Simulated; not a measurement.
# Cu4Sn5Sm2, PBE: a self-consistent calculation at fixed positions

Program: an electronic-structure code (development build), plane waves with its own PAW datasets. The cell matches entry 1528079 of the Crystallography Open Database, at 0.976 times its volume per atom.

## Input

Lengths are in Å, energies in eV and positions fractional. Keys for the starting density, mixing and convergence are left out.

```yaml
crystal:
  lattice:
    - [0.0, 4.39476, 0.0]
    - [4.39476, 0.0, 0.0]
    - [2.19738, 2.19738, -12.433967]
  atoms:
    - { symbol: Cu, position: [0.444, 0.444, 0.112] }
    - { symbol: Sn, position: [0.149, 0.149, 0.702] }
    - { symbol: Cu, position: [0.539, 0.539, 0.922] }
    - { symbol: Sm, position: [0.683, 0.683, 0.634] }
    - { symbol: Sm, position: [0.0, 0.0, 0.0] }
    - { symbol: Sn, position: [0.289, 0.789, 0.422] }
    - { symbol: Sn, position: [0.789, 0.289, 0.422] }
    - { symbol: Sn, position: [0.401, 0.901, 0.198] }
    - { symbol: Sn, position: [0.901, 0.401, 0.198] }
    - { symbol: Cu, position: [0.096, 0.596, 0.808] }
    - { symbol: Cu, position: [0.596, 0.096, 0.808] }
kpoints:
  mp_grid: { grid: [4, 4, 2], shift: [0.0, 0.0, 0.0] }
magnetization:
  spin_polarized: false
scf:
  occupations: { method: fermi_dirac }
  lower_state_search: "off"
hamiltonian:
  pseudopotentials: { kind: paw }
  xc: pbe
basis:
  ecutwfc: 420
```

## Result

- Free energy: -73103.6208 eV per cell, -6645.7837 eV per atom (its zero depends on the PAW datasets)
- Energy extrapolated to zero smearing: -73102.7806 eV per cell
- Valence electrons: 178
- k-points at the start of the run: 14
- Spin: not polarised

Electrons near each atom are the smooth valence density's integral over a sphere (radii in Å: Cu 1.40, Sn 1.40, Sm 1.40). The spheres may overlap, only waves up to 11 Å⁻¹ are summed, and the values aren't ionic charges.

| Atom | Electrons |
|---|---|
| Cu 1 | 19.07 |
| Sn 2 | 12.50 |
| Cu 3 | 18.50 |
| Sm 4 | 13.74 |
| Sm 5 | 13.70 |
| Sn 6 | 12.26 |
| Sn 7 | 12.26 |
| Sn 8 | 12.47 |
| Sn 9 | 12.47 |
| Cu 10 | 18.60 |
| Cu 11 | 18.60 |

Long-wave Fourier components of the smooth valence density, as its integral over the cell times exp(-iG·r), in electrons:

| h k l | d, Å | Re | Im |
|---|---|---|---|
| 0 0 1 | 12.434 | 30.0 | 17.7 |
| 0 0 2 | 6.217 | -17.4 | 5.96 |
| 0 1 0 | 4.328 | -18.6 | 0.30 |
| 0 1 1 | 4.328 | -18.6 | -0.30 |
| 1 0 0 | 4.328 | -18.6 | 0.30 |
| 1 0 1 | 4.328 | -18.6 | -0.30 |
| 0 0 3 | 4.145 | -26.5 | -21.7 |
| 0 1 2 | 3.883 | -8.34 | 9.63 |
| 0 1 -1 | 3.883 | -8.34 | -9.63 |
| 1 0 2 | 3.883 | -8.34 | 9.63 |
| 1 0 -1 | 3.883 | -8.34 | -9.63 |
| 0 1 3 | 3.293 | -1.25 | -3.39 |
| 0 1 -2 | 3.293 | -1.25 | 3.39 |
| 1 0 3 | 3.293 | -1.25 | -3.39 |

This state isn't known to be the ground state.
